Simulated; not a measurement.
# Pb4O2F2Cl2, PBE: a self-consistent calculation at fixed positions

Program: an electronic-structure code (development build), plane waves with its own PAW datasets. The cell matches entry 9012904 of the Crystallography Open Database, at 1.033 times its volume per atom.

## Input

Lengths are in Å, energies in eV and positions fractional. Keys for the starting density, mixing and convergence are left out.

```yaml
crystal:
  lattice:
    - [-5.792041, 0.0, 0.0]
    - [0.0, -5.792041, 0.0]
    - [0.0, 2.89602, 6.348873]
  atoms:
    - { symbol: Pb, position: [0.7771, 0.89635, 0.2927] }
    - { symbol: Pb, position: [0.2229, 0.39635, 0.2927] }
    - { symbol: Pb, position: [0.7771, 0.60365, 0.7073] }
    - { symbol: Pb, position: [0.2229, 0.10365, 0.7073] }
    - { symbol: O, position: [0.0, 0.25, 0.5] }
    - { symbol: O, position: [0.0, 0.75, 0.5] }
    - { symbol: F, position: [0.5, 0.25, 0.5] }
    - { symbol: F, position: [0.5, 0.75, 0.5] }
    - { symbol: Cl, position: [0.7742, 0.25, 0.0] }
    - { symbol: Cl, position: [0.2258, 0.75, 0.0] }
kpoints:
  mp_grid: { grid: [3, 4, 3], shift: [0.0, 0.5, 0.5] }
magnetization:
  spin_polarized: false
scf:
  occupations: { method: fermi_dirac }
  lower_state_search: "off"
hamiltonian:
  pseudopotentials: { kind: paw }
  xc: pbe
basis:
  ecutwfc: 420
```

## Result

- Free energy: -52541.4261 eV per cell, -5254.1426 eV per atom (its zero depends on the PAW datasets)
- Energy extrapolated to zero smearing: -52541.4261 eV per cell
- Valence electrons: 96
- k-points at the start of the run: 12
- Spin: not polarised

Electrons near each atom are the smooth valence density's integral over a sphere (radii in Å: Pb 1.40, O 0.95, F 0.96, Cl 1.28). The spheres may overlap, only waves up to 11 Å⁻¹ are summed, and the values aren't ionic charges.

| Atom | Electrons |
|---|---|
| Pb 1 | 11.83 |
| Pb 2 | 11.83 |
| Pb 3 | 11.83 |
| Pb 4 | 11.83 |
| O 5 | 5.62 |
| O 6 | 5.62 |
| F 7 | 6.68 |
| F 8 | 6.68 |
| Cl 9 | 6.17 |
| Cl 10 | 6.17 |

Long-wave Fourier components of the smooth valence density, as its integral over the cell times exp(-iG·r), in electrons:

| h k l | d, Å | Re | Im |
|---|---|---|---|
| 0 0 1 | 6.349 | -24.9 | 0.00 |
| 1 0 0 | 5.792 | 7.53 | 0.00 |
| 1 0 1 | 4.279 | 1.64 | 0.00 |
| 1 0 -1 | 4.279 | 1.64 | 0.00 |
| 1 1 -1 | 3.898 | -12.9 | 0.00 |
| 1 -1 1 | 3.898 | 12.9 | 0.00 |
| 1 1 0 | 3.898 | -12.9 | 0.00 |
| 1 -1 0 | 3.898 | 12.9 | 0.00 |
| 0 0 2 | 3.174 | 1.16 | 0.00 |
| 1 1 1 | 2.943 | 33.5 | 0.00 |
| 1 1 -2 | 2.943 | 33.5 | 0.00 |
| 1 -1 2 | 2.943 | -33.5 | 0.00 |
| 1 -1 -1 | 2.943 | -33.5 | 0.00 |
| 0 2 -1 | 2.896 | -15.9 | 0.00 |

This state isn't known to be the ground state.
